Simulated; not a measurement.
# SCH4, r2SCAN: a self-consistent calculation at fixed positions

Program: an electronic-structure code (development build), plane waves with its own PAW datasets. The system is an isolated atom, molecule or cluster in a periodic box.

## Input

Lengths are in Å, energies in eV and positions fractional. Keys for the starting density, mixing and convergence are left out.

```yaml
crystal:
  lattice:
    - [12.345078, 0.0, 0.0]
    - [0.0, 11.493746, 0.0]
    - [0.0, 0.0, 11.935191]
  atoms:
    - { symbol: S, position: [0.541312602, 0.51890747, 0.592341164] }
    - { symbol: C, position: [0.477043408, 0.516927766, 0.460275654] }
    - { symbol: H, position: [0.605876426, 0.423315955, 0.579893833] }
    - { symbol: H, position: [0.516039089, 0.576684045, 0.407658836] }
    - { symbol: H, position: [0.476852608, 0.436780662, 0.425551807] }
    - { symbol: H, position: [0.394123574, 0.54474418, 0.470392781] }
kpoints:
  mp_grid: { grid: [1, 1, 1], shift: [0.0, 0.0, 0.0] }
magnetization:
  spin_polarized: false
scf:
  occupations: { method: fixed }
  lower_state_search: "off"
hamiltonian:
  pseudopotentials: { kind: paw }
  xc: r2scan
basis:
  ecutwfc: 500
```

## Result

- Free energy: -1221.7246 eV per cell, -203.6208 eV per atom (its zero depends on the PAW datasets)
- Valence electrons: 14
- k-points at the start of the run: 1
- Spin: not polarised

Electrons near each atom are the smooth valence density's integral over a sphere (radii in Å: S 1.32, C 1.06, H 0.66). The spheres may overlap, only waves up to 11 Å⁻¹ are summed, and the values aren't ionic charges.

| Atom | Electrons |
|---|---|
| S 1 | 5.71 |
| C 2 | 4.71 |
| H 3 | 0.75 |
| H 4 | 0.94 |
| H 5 | 0.98 |
| H 6 | 0.89 |

Long-wave Fourier components of the smooth valence density, as its integral over the cell times exp(-iG·r), in electrons:

| h k l | d, Å | Re | Im |
|---|---|---|---|
| 1 0 0 | 12.345 | -12.8 | 0.88 |
| 0 0 1 | 11.935 | -11.9 | 1.61 |
| 0 1 0 | 11.494 | -13.0 | 1.04 |
| 1 0 1 | 8.581 | 9.66 | -1.93 |
| 1 0 -1 | 8.581 | 12.2 | 0.79 |
| 1 1 0 | 8.412 | 12.1 | -1.75 |
| 1 -1 0 | 8.412 | 11.8 | 0.21 |
| 0 1 1 | 8.279 | 11.2 | -2.38 |
| 0 1 -1 | 8.279 | 11.1 | 0.61 |
| 1 1 1 | 6.876 | -9.20 | 2.57 |
| 1 1 -1 | 6.876 | -11.5 | 0.06 |
| 1 -1 1 | 6.876 | -8.84 | 0.92 |
| 1 -1 -1 | 6.876 | -11.3 | -1.62 |
| 2 0 0 | 6.173 | 9.85 | -1.35 |

This state isn't known to be the ground state.
